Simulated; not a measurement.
# O8Te2Se2, r2SCAN: a self-consistent calculation at fixed positions

Program: an electronic-structure code (development build), plane waves with its own PAW datasets. The cell is strained, with displaced atoms. It was generated, and needn't be a real material.

## Input

Lengths are in Å, energies in eV and positions fractional. Keys for the starting density, mixing and convergence are left out.

```yaml
crystal:
  lattice:
    - [4.415726, -0.093295, 0.061204]
    - [-0.227687, 6.708286, 0.120179]
    - [-2.001954, -3.199898, 6.112362]
  atoms:
    - { symbol: O, position: [0.369943, 0.817767, 0.218559] }
    - { symbol: Te, position: [0.420457, 0.138768, 0.222974] }
    - { symbol: O, position: [0.850716, 0.229825, 0.458392] }
    - { symbol: O, position: [0.685715, 0.021173, 0.106693] }
    - { symbol: O, position: [0.378187, 0.438012, 0.231498] }
    - { symbol: O, position: [0.844885, 0.745735, 0.506569] }
    - { symbol: Se, position: [0.869226, 0.381673, 0.744558] }
    - { symbol: Te, position: [0.586131, 0.904681, 0.794681] }
    - { symbol: O, position: [0.080651, 0.975563, 0.901231] }
    - { symbol: O, position: [0.599409, 0.556675, 0.7651] }
    - { symbol: O, position: [0.605763, 0.231424, 0.800614] }
    - { symbol: Se, position: [0.63844, 0.617559, 0.258346] }
kpoints:
  mp_grid: { grid: [4, 3, 3], shift: [0.5, 0.0, 0.0] }
magnetization:
  spin_polarized: false
scf:
  occupations: { method: fermi_dirac }
  lower_state_search: "off"
hamiltonian:
  pseudopotentials: { kind: paw }
  xc: r2scan
basis:
  ecutwfc: 500
```

## Result

- Free energy: -29479.7518 eV per cell, -2456.6460 eV per atom (its zero depends on the PAW datasets)
- Energy extrapolated to zero smearing: -29479.7518 eV per cell
- Valence electrons: 112
- k-points at the start of the run: 18
- Spin: not polarised

Electrons near each atom are the smooth valence density's integral over a sphere (radii in Å: O 0.95, Te 1.40, Se 1.40). The spheres may overlap, only waves up to 11 Å⁻¹ are summed, and the values aren't ionic charges.

| Atom | Electrons |
|---|---|
| O 1 | 5.67 |
| Te 2 | 15.14 |
| O 3 | 5.70 |
| O 4 | 6.06 |
| O 5 | 6.08 |
| O 6 | 5.87 |
| Se 7 | 16.18 |
| Te 8 | 13.98 |
| O 9 | 5.68 |
| O 10 | 5.75 |
| O 11 | 5.75 |
| Se 12 | 17.47 |

Long-wave Fourier components of the smooth valence density, as the integral over the cell of the density times exp(-iG·r), in electrons:

| h k l | d, Å | Re | Im |
|---|---|---|---|
| 0 0 1 | 6.198 | 6.73 | -2.06 |
| 0 1 0 | 5.985 | 3.15 | -3.06 |
| 0 1 -1 | 5.806 | 7.82 | -0.64 |
| 1 0 0 | 4.194 | -26.3 | 28.4 |
| 1 0 -1 | 4.114 | 7.79 | -25.8 |
| 1 -1 0 | 3.781 | -3.47 | -3.10 |
| 1 1 -1 | 3.592 | -7.53 | 0.28 |
| 0 1 1 | 3.575 | 16.4 | -0.84 |
| 0 1 -2 | 3.461 | 14.5 | 1.28 |
| 0 2 -1 | 3.349 | 47.9 | -1.68 |
| 1 -1 1 | 3.236 | -7.98 | -17.2 |
| 1 -1 -1 | 3.220 | 3.92 | 18.7 |
| 1 1 0 | 3.169 | -7.31 | -15.9 |
| 0 0 2 | 3.099 | -44.1 | 4.76 |

This state isn't known to be the ground state.
